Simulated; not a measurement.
# GeTa4Br8, a composed functional: a self-consistent calculation at fixed positions

Program: an electronic-structure code (development build), plane waves with its own PAW datasets. The cell is a known structure type with other elements put in, then strained and with its atoms displaced. It was generated, and needn't be a real material.

## Input

Lengths are in Å, energies in eV and positions fractional. Keys for the starting density, mixing and convergence are left out.

```yaml
crystal:
  lattice:
    - [0.116155, 5.490466, 5.504379]
    - [5.541384, 0.079011, 5.541524]
    - [5.587095, 5.573321, 0.0333]
  atoms:
    - { symbol: Ge, position: [0.988578, 0.010572, 0.979675] }
    - { symbol: Ta, position: [0.612242, 0.591182, 0.606472] }
    - { symbol: Ta, position: [0.188282, 0.607129, 0.580934] }
    - { symbol: Ta, position: [0.616023, 0.591282, 0.199621] }
    - { symbol: Ta, position: [0.621607, 0.19667, 0.591992] }
    - { symbol: Br, position: [0.36627, 0.35872, 0.348208] }
    - { symbol: Br, position: [0.906645, 0.354688, 0.364301] }
    - { symbol: Br, position: [0.386057, 0.359696, 0.900911] }
    - { symbol: Br, position: [0.352224, 0.917524, 0.353429] }
    - { symbol: Br, position: [0.885263, 0.865943, 0.860396] }
    - { symbol: Br, position: [0.418141, 0.868286, 0.854388] }
    - { symbol: Br, position: [0.861922, 0.877905, 0.411957] }
    - { symbol: Br, position: [0.849715, 0.392437, 0.895963] }
kpoints:
  mp_grid: { grid: [3, 3, 3], shift: [0.5, 0.5, 0.0] }
magnetization:
  spin_polarized: false
scf:
  occupations: { method: gaussian, width: 0.057 }
  lower_state_search: "off"
hamiltonian:
  pseudopotentials: { kind: paw }
  xc: { exchange: { b88: 0.78, rpbe: 0.22 }, correlation: pbe }
basis:
  ecutwfc: 420
```

## Result

- Free energy: -66505.1230 eV per cell, -5115.7787 eV per atom (its zero depends on the PAW datasets)
- Energy extrapolated to zero smearing: -66505.1153 eV per cell
- Valence electrons: 122
- k-points at the start of the run: 14
- Spin: not polarised

Electrons near each atom are the smooth valence density's integral over a sphere (radii in Å: Ge 1.40, Ta 1.40, Br 1.40). The spheres may overlap, only waves up to 11 Å⁻¹ are summed, and the values aren't ionic charges.

| Atom | Electrons |
|---|---|
| Ge 1 | 12.90 |
| Ta 2 | 11.02 |
| Ta 3 | 10.96 |
| Ta 4 | 11.06 |
| Ta 5 | 11.10 |
| Br 6 | 6.11 |
| Br 7 | 6.30 |
| Br 8 | 6.18 |
| Br 9 | 6.12 |
| Br 10 | 6.16 |
| Br 11 | 6.09 |
| Br 12 | 6.12 |
| Br 13 | 6.16 |

Long-wave Fourier components of the smooth valence density, as its integral over the cell times exp(-iG·r), in electrons:

| h k l | d, Å | Re | Im |
|---|---|---|---|
| 1 1 1 | 6.440 | -9.91 | -7.38 |
| 0 0 1 | 6.389 | -10.6 | 8.43 |
| 0 1 0 | 6.318 | -9.19 | 5.76 |
| 1 0 0 | 6.261 | -8.15 | 13.1 |
| 1 1 0 | 5.506 | 22.1 | -0.36 |
| 0 1 1 | 5.504 | 16.9 | 1.44 |
| 1 0 1 | 5.491 | 15.5 | 1.95 |
| 1 1 2 | 3.946 | 14.4 | 6.24 |
| 1 2 1 | 3.918 | 15.2 | 0.91 |
| 0 1 -1 | 3.890 | 14.9 | -3.76 |
| 2 1 1 | 3.886 | 12.9 | -0.88 |
| 1 0 -1 | 3.868 | 14.2 | -0.35 |
| 1 -1 0 | 3.831 | 13.6 | -1.77 |
| 1 2 2 | 3.357 | 13.7 | -7.88 |

This state isn't known to be the ground state.
